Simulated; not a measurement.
# Os3Tb3Ga9, PBE: a self-consistent calculation at fixed positions

Program: an electronic-structure code (development build), plane waves with its own PAW datasets. The cell is disordered. It was generated, and needn't be a real material.

## Input

Lengths are in Å, energies in eV and positions fractional. Keys for the starting density, mixing and convergence are left out.

```yaml
crystal:
  lattice:
    - [7.648749, 0.738426, -2.151261]
    - [0.723053, 6.649292, -0.639157]
    - [1.265672, -0.312461, 5.595127]
  atoms:
    - { symbol: Os, position: [0.767187, 0.020535, 0.63758] }
    - { symbol: Os, position: [0.907841, 0.75676, 0.276343] }
    - { symbol: Os, position: [0.923318, 0.093109, 0.063228] }
    - { symbol: Tb, position: [0.875959, 0.389686, 0.508313] }
    - { symbol: Tb, position: [0.236181, 0.76606, 0.571997] }
    - { symbol: Tb, position: [0.583036, 0.387514, 0.949072] }
    - { symbol: Ga, position: [0.237415, 0.106281, 0.98704] }
    - { symbol: Ga, position: [0.953425, 0.71952, 0.836584] }
    - { symbol: Ga, position: [0.158665, 0.436254, 0.233579] }
    - { symbol: Ga, position: [0.190639, 0.413485, 0.783545] }
    - { symbol: Ga, position: [0.337105, 0.759928, 0.095541] }
    - { symbol: Ga, position: [0.575181, 0.912658, 0.283464] }
    - { symbol: Ga, position: [0.438432, 0.072657, 0.669929] }
    - { symbol: Ga, position: [0.454113, 0.297196, 0.373341] }
    - { symbol: Ga, position: [0.621574, 0.733673, 0.723932] }
kpoints:
  mp_grid: { grid: [3, 3, 3], shift: [0.0, 0.5, 0.0] }
magnetization:
  spin_polarized: false
scf:
  occupations: { method: fermi_dirac }
  lower_state_search: "off"
hamiltonian:
  pseudopotentials: { kind: paw }
  xc: pbe
basis:
  ecutwfc: 420
```

## Result

- Free energy: -98014.5343 eV per cell, -6534.3023 eV per atom (its zero depends on the PAW datasets)
- Energy extrapolated to zero smearing: -98013.3051 eV per cell
- Valence electrons: 222
- k-points at the start of the run: 14
- Spin: not polarised

Electrons near each atom are the smooth valence density's integral over a sphere (radii in Å: Os 1.40, Tb 1.40, Ga 1.40). The spheres may overlap, only waves up to 11 Å⁻¹ are summed, and the values aren't ionic charges.

| Atom | Electrons |
|---|---|
| Os 1 | 14.89 |
| Os 2 | 14.74 |
| Os 3 | 14.61 |
| Tb 4 | 16.94 |
| Tb 5 | 16.98 |
| Tb 6 | 16.93 |
| Ga 7 | 12.36 |
| Ga 8 | 12.35 |
| Ga 9 | 12.27 |
| Ga 10 | 12.25 |
| Ga 11 | 12.12 |
| Ga 12 | 12.20 |
| Ga 13 | 12.50 |
| Ga 14 | 12.14 |
| Ga 15 | 12.18 |

Long-wave Fourier components of the smooth valence density, as its integral over the cell times exp(-iG·r), in electrons:

| h k l | d, Å | Re | Im |
|---|---|---|---|
| 1 0 0 | 7.780 | 0.36 | -1.76 |
| 0 1 0 | 6.512 | 5.16 | 6.37 |
| 0 0 1 | 5.699 | -1.15 | 10.8 |
| 1 1 0 | 5.625 | -10.9 | 19.9 |
| 1 0 -1 | 4.665 | 6.32 | -5.89 |
| 0 1 -1 | 4.552 | 3.30 | -8.90 |
| 1 -1 0 | 4.536 | -11.4 | 1.89 |
| 1 0 1 | 4.532 | -2.28 | -17.8 |
| 1 1 -1 | 4.267 | 12.4 | -6.33 |
| 0 1 1 | 4.066 | -0.28 | -5.63 |
| 2 0 0 | 3.890 | -2.13 | 12.6 |
| 1 1 1 | 3.783 | 19.3 | -6.86 |
| 2 1 0 | 3.710 | -3.76 | 12.0 |
| 1 -1 1 | 3.660 | 38.9 | -5.03 |

This state isn't known to be the ground state.
